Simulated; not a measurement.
# NaBi, HSE06: a self-consistent calculation at fixed positions

Program: an electronic-structure code (development build), plane waves with its own PAW datasets. The cell is a known structure type with other elements put in, at an estimated volume. It was generated, and needn't be a real material.

## Input

Lengths are in Å, energies in eV and positions fractional. Keys for the starting density, mixing and convergence are left out.

```yaml
crystal:
  lattice:
    - [0.0, 3.077421, 3.077421]
    - [3.077421, 0.0, 3.077421]
    - [3.077421, 3.077421, 0.0]
  atoms:
    - { symbol: Na, position: [0.0, 0.0, 0.0] }
    - { symbol: Bi, position: [0.5, 0.5, 0.5] }
kpoints:
  mp_grid: { grid: [3, 3, 3], shift: [0, 0, 0] }
magnetization:
  spin_polarized: false
scf:
  occupations: { method: gaussian, width: 0.0829 }
hamiltonian:
  pseudopotentials: { kind: paw }
  xc: hse06
basis:
  ecutwfc: 420
```

## Result

The hybrid ran on the mesh above. Its free energy and density were then corrected to a 5×5×5 mesh, by adding the change that a PBE run showed between the two meshes.

- Free energy: -13886.3627 eV per cell, -6943.1814 eV per atom (its zero depends on the PAW datasets)
- Valence electrons: 24
- k-points at the start of the run: 4
- Spin: not polarised

Electrons near each atom are the smooth valence density's integral over a sphere (radii in Å: Na 1.40, Bi 1.40). The spheres may overlap, only waves up to 11 Å⁻¹ are summed, and the values aren't ionic charges.

| Atom | Electrons |
|---|---|
| Na 1 | 8.39 |
| Bi 2 | 12.77 |

Long-wave Fourier components of the smooth valence density, as its integral over the cell times exp(-iG·r), in electrons:

| h k l | d, Å | Re | Im |
|---|---|---|---|
| 0 0 1 | 3.554 | -2.17 | 0.00 |
| 0 1 0 | 3.554 | -2.17 | 0.00 |
| 1 0 0 | 3.554 | -2.17 | 0.00 |
| 1 1 1 | 3.554 | -2.17 | 0.00 |
| 0 1 1 | 3.077 | 14.7 | 0.00 |
| 1 0 1 | 3.077 | 14.7 | 0.00 |
| 1 1 0 | 3.077 | 14.7 | 0.00 |
| 0 1 -1 | 2.176 | 10.7 | 0.00 |
| 1 0 -1 | 2.176 | 10.7 | 0.00 |
| 1 1 2 | 2.176 | 10.7 | 0.00 |
| 1 2 1 | 2.176 | 10.7 | 0.00 |
| 1 -1 0 | 2.176 | 10.7 | 0.00 |
| 2 1 1 | 2.176 | 10.7 | 0.00 |
| 0 1 2 | 1.856 | 1.25 | 0.00 |

This state isn't known to be the ground state.
